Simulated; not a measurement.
# Pb2Pd4Ba4, PBE: a self-consistent calculation at fixed positions

Program: an electronic-structure code (development build), plane waves with its own PAW datasets. The cell is a known structure type with other elements put in, then strained and with its atoms displaced. It was generated, and needn't be a real material.

## Input

Lengths are in Å, energies in eV and positions fractional. Keys for the starting density, mixing and convergence are left out.

```yaml
crystal:
  lattice:
    - [8.185805, 0.160351, -0.283504]
    - [0.160351, 8.306512, -0.409868]
    - [-0.135532, -0.195942, 3.839491]
  atoms:
    - { symbol: Pb, position: [0.004522, 0.998595, 0.989312] }
    - { symbol: Pb, position: [0.504715, 0.50879, 0.008097] }
    - { symbol: Pd, position: [0.37054, 0.867851, 0.994681] }
    - { symbol: Pd, position: [0.126805, 0.380172, 0.99284] }
    - { symbol: Pd, position: [0.629179, 0.127839, 0.984416] }
    - { symbol: Pd, position: [0.880946, 0.620593, 0.000266] }
    - { symbol: Ba, position: [0.185038, 0.666824, 0.465206] }
    - { symbol: Ba, position: [0.312426, 0.159218, 0.521324] }
    - { symbol: Ba, position: [0.82309, 0.315061, 0.503323] }
    - { symbol: Ba, position: [0.68196, 0.81899, 0.501954] }
kpoints:
  mp_grid: { grid: [3, 2, 5], shift: [0.0, 0.0, 0.5] }
magnetization:
  spin_polarized: false
scf:
  occupations: { method: fermi_dirac, width: 0.016 }
  lower_state_search: "off"
hamiltonian:
  pseudopotentials: { kind: paw }
  xc: pbe
basis:
  ecutwfc: 420
```

## Result

- Free energy: -75505.9761 eV per cell, -7550.5976 eV per atom (its zero depends on the PAW datasets)
- Energy extrapolated to zero smearing: -75505.9727 eV per cell
- Valence electrons: 140
- k-points at the start of the run: 16
- Spin: not polarised

Electrons near each atom are the smooth valence density's integral over a sphere (radii in Å: Pb 1.40, Pd 1.40, Ba 1.40). The spheres may overlap, only waves up to 11 Å⁻¹ are summed, and the values aren't ionic charges.

| Atom | Electrons |
|---|---|
| Pb 1 | 12.07 |
| Pb 2 | 12.06 |
| Pd 3 | 17.31 |
| Pd 4 | 17.32 |
| Pd 5 | 17.29 |
| Pd 6 | 17.31 |
| Ba 7 | 7.53 |
| Ba 8 | 7.50 |
| Ba 9 | 7.50 |
| Ba 10 | 7.50 |

Long-wave Fourier components of the smooth valence density, as its integral over the cell times exp(-iG·r), in electrons:

| h k l | d, Å | Re | Im |
|---|---|---|---|
| 0 1 0 | 8.271 | -0.93 | 1.32 |
| 1 0 0 | 8.167 | 1.33 | -0.89 |
| 1 1 0 | 5.912 | -12.2 | -1.29 |
| 1 -1 0 | 5.716 | -15.6 | 1.03 |
| 0 2 0 | 4.136 | 7.27 | -2.51 |
| 2 0 0 | 4.084 | 4.38 | -1.08 |
| 0 0 1 | 3.819 | 53.6 | 2.29 |
| 1 2 0 | 3.741 | 26.2 | -0.48 |
| 2 1 0 | 3.712 | -27.3 | 1.62 |
| 1 -2 0 | 3.640 | -22.1 | -2.02 |
| 2 -1 0 | 3.614 | 23.5 | -0.90 |
| 0 1 -1 | 3.604 | -3.97 | -1.75 |
| 1 0 -1 | 3.552 | 1.22 | -0.12 |
| 1 1 -1 | 3.397 | -4.15 | 1.83 |

This state isn't known to be the ground state.
